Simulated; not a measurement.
# Ba3P3Na3, r2SCAN: a self-consistent calculation at fixed positions

Program: an electronic-structure code (development build), plane waves with its own PAW datasets. The cell matches entry 8104015 of the Crystallography Open Database, at 1.003 times its volume per atom.

## Input

Lengths are in Å, energies in eV and positions fractional. Keys for the starting density, mixing and convergence are left out.

```yaml
crystal:
  lattice:
    - [3.974436, 6.883923, 0.0]
    - [-3.974436, 6.883923, 0.0]
    - [0.0, 0.0, 4.681225]
  atoms:
    - { symbol: Ba, position: [0.58525, 0.41475, 0.5] }
    - { symbol: Ba, position: [0.41475, 0.0, 0.5] }
    - { symbol: Ba, position: [0.0, 0.58525, 0.5] }
    - { symbol: P, position: [0.33333, 0.33334, 0.0] }
    - { symbol: P, position: [0.66667, 0.66666, 0.0] }
    - { symbol: Na, position: [0.238, 0.762, 0.0] }
    - { symbol: Na, position: [0.762, 0.0, 0.0] }
    - { symbol: Na, position: [0.0, 0.238, 0.0] }
    - { symbol: P, position: [0.0, 0.0, 0.5] }
kpoints:
  mp_grid: { grid: [3, 3, 4], shift: [0.0, 0.0, 0.0] }
magnetization:
  spin_polarized: false
scf:
  occupations: { method: fermi_dirac }
  lower_state_search: "off"
hamiltonian:
  pseudopotentials: { kind: paw }
  xc: r2scan
basis:
  ecutwfc: 500
```

## Result

- Free energy: -24645.5297 eV per cell, -2738.3922 eV per atom (its zero depends on the PAW datasets)
- Energy extrapolated to zero smearing: -24645.5295 eV per cell
- Valence electrons: 72
- k-points at the start of the run: 9
- Spin: not polarised

Electrons near each atom are the smooth valence density's integral over a sphere (radii in Å: Ba 1.40, P 1.39, Na 1.40). The spheres may overlap, only waves up to 11 Å⁻¹ are summed, and the values aren't ionic charges.

| Atom | Electrons |
|---|---|
| Ba 1 | 7.37 |
| Ba 2 | 7.37 |
| Ba 3 | 7.37 |
| P 4 | 4.39 |
| P 5 | 4.39 |
| Na 6 | 8.31 |
| Na 7 | 8.31 |
| Na 8 | 8.31 |
| P 9 | 4.36 |

Long-wave Fourier components of the smooth valence density, as its integral over the cell times exp(-iG·r), in electrons:

| h k l | d, Å | Re | Im |
|---|---|---|---|
| 1 0 0 | 6.884 | 3.86 | 0.00 |
| 0 1 0 | 6.884 | 3.86 | 0.00 |
| 1 1 0 | 6.884 | 3.86 | 0.00 |
| 0 0 1 | 4.681 | 8.51 | 0.00 |
| 1 -1 0 | 3.974 | -3.31 | 3.74 |
| 2 1 0 | 3.974 | -3.31 | -3.74 |
| 1 2 0 | 3.974 | -3.31 | 3.74 |
| 0 1 1 | 3.871 | 6.08 | 0.00 |
| 0 1 -1 | 3.871 | 6.08 | 0.00 |
| 1 0 1 | 3.871 | 6.08 | 0.00 |
| 1 0 -1 | 3.871 | 6.08 | 0.00 |
| 1 1 1 | 3.871 | 6.08 | 0.00 |
| 1 1 -1 | 3.871 | 6.08 | 0.00 |
| 2 0 0 | 3.442 | 1.55 | 0.00 |

This state isn't known to be the ground state.
